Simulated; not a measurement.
# Rh2Sn4, a composed functional: a self-consistent calculation at fixed positions

Program: an electronic-structure code (development build), plane waves with its own PAW datasets. The cell matches entry 1539290 of the Crystallography Open Database, at 1.039 times its volume per atom.

## Input

Lengths are in Å, energies in eV and positions fractional. Keys for the starting density, mixing and convergence are left out.

```yaml
crystal:
  lattice:
    - [-3.2404584, 3.2404584, 2.85806607]
    - [3.2404584, -3.2404584, 2.85806607]
    - [3.2404584, 3.2404584, -2.85806607]
  atoms:
    - { symbol: Rh, position: [0.25, 0.25, 0.0] }
    - { symbol: Rh, position: [0.75, 0.75, 0.0] }
    - { symbol: Sn, position: [0.66, 0.16, 0.82] }
    - { symbol: Sn, position: [0.16, 0.34, 0.5] }
    - { symbol: Sn, position: [0.34, 0.84, 0.18] }
    - { symbol: Sn, position: [0.84, 0.66, 0.5] }
kpoints:
  mp_grid: { grid: [3, 3, 2], shift: [0, 0, 0] }
magnetization:
  spin_polarized: false
scf:
  occupations: { method: fermi_dirac, width: 0.0844 }
hamiltonian:
  pseudopotentials: { kind: paw }
  xc:
    exchange: pbe
    correlation: pbe
    exx: { coeff: 0.238, omega: 0.206 }
basis:
  ecutwfc: 420
```

## Result

The hybrid ran on the mesh above. Its free energy and density were then corrected to a 4×4×4 mesh, by adding the change that a PBE run showed between the two meshes.

- Free energy: -36924.9393 eV per cell, -6154.1566 eV per atom (its zero depends on the PAW datasets)
- Valence electrons: 90
- k-points at the start of the run: 8
- Spin: not polarised

Electrons near each atom are the smooth valence density's integral over a sphere (radii in Å: Rh 1.40, Sn 1.40). The spheres may overlap, only waves up to 11 Å⁻¹ are summed, and the values aren't ionic charges.

| Atom | Electrons |
|---|---|
| Rh 1 | 16.38 |
| Rh 2 | 16.38 |
| Sn 3 | 12.24 |
| Sn 4 | 12.24 |
| Sn 5 | 12.24 |
| Sn 6 | 12.24 |

Long-wave Fourier components of the smooth valence density, as its integral over the cell times exp(-iG·r), in electrons:

| h k l | d, Å | Re | Im |
|---|---|---|---|
| 0 0 1 | 4.583 | 15.4 | 0.00 |
| 1 -1 0 | 4.583 | 15.4 | 0.00 |
| 1 -1 1 | 3.240 | 8.22 | 0.00 |
| 1 -1 -1 | 3.240 | 8.22 | 0.00 |
| 1 1 -1 | 2.858 | 10.5 | 0.00 |
| 0 1 1 | 2.585 | 21.6 | 0.00 |
| 0 1 -2 | 2.585 | -21.6 | 0.00 |
| 1 0 1 | 2.585 | -21.6 | 0.00 |
| 1 0 -2 | 2.585 | 21.6 | 0.00 |
| 1 -2 0 | 2.585 | -21.6 | 0.00 |
| 1 -2 1 | 2.585 | 21.6 | 0.00 |
| 2 -1 0 | 2.585 | 21.6 | 0.00 |
| 2 -1 -1 | 2.585 | -21.6 | 0.00 |
| 0 2 -1 | 2.425 | -25.0 | 0.00 |

This state isn't known to be the ground state.
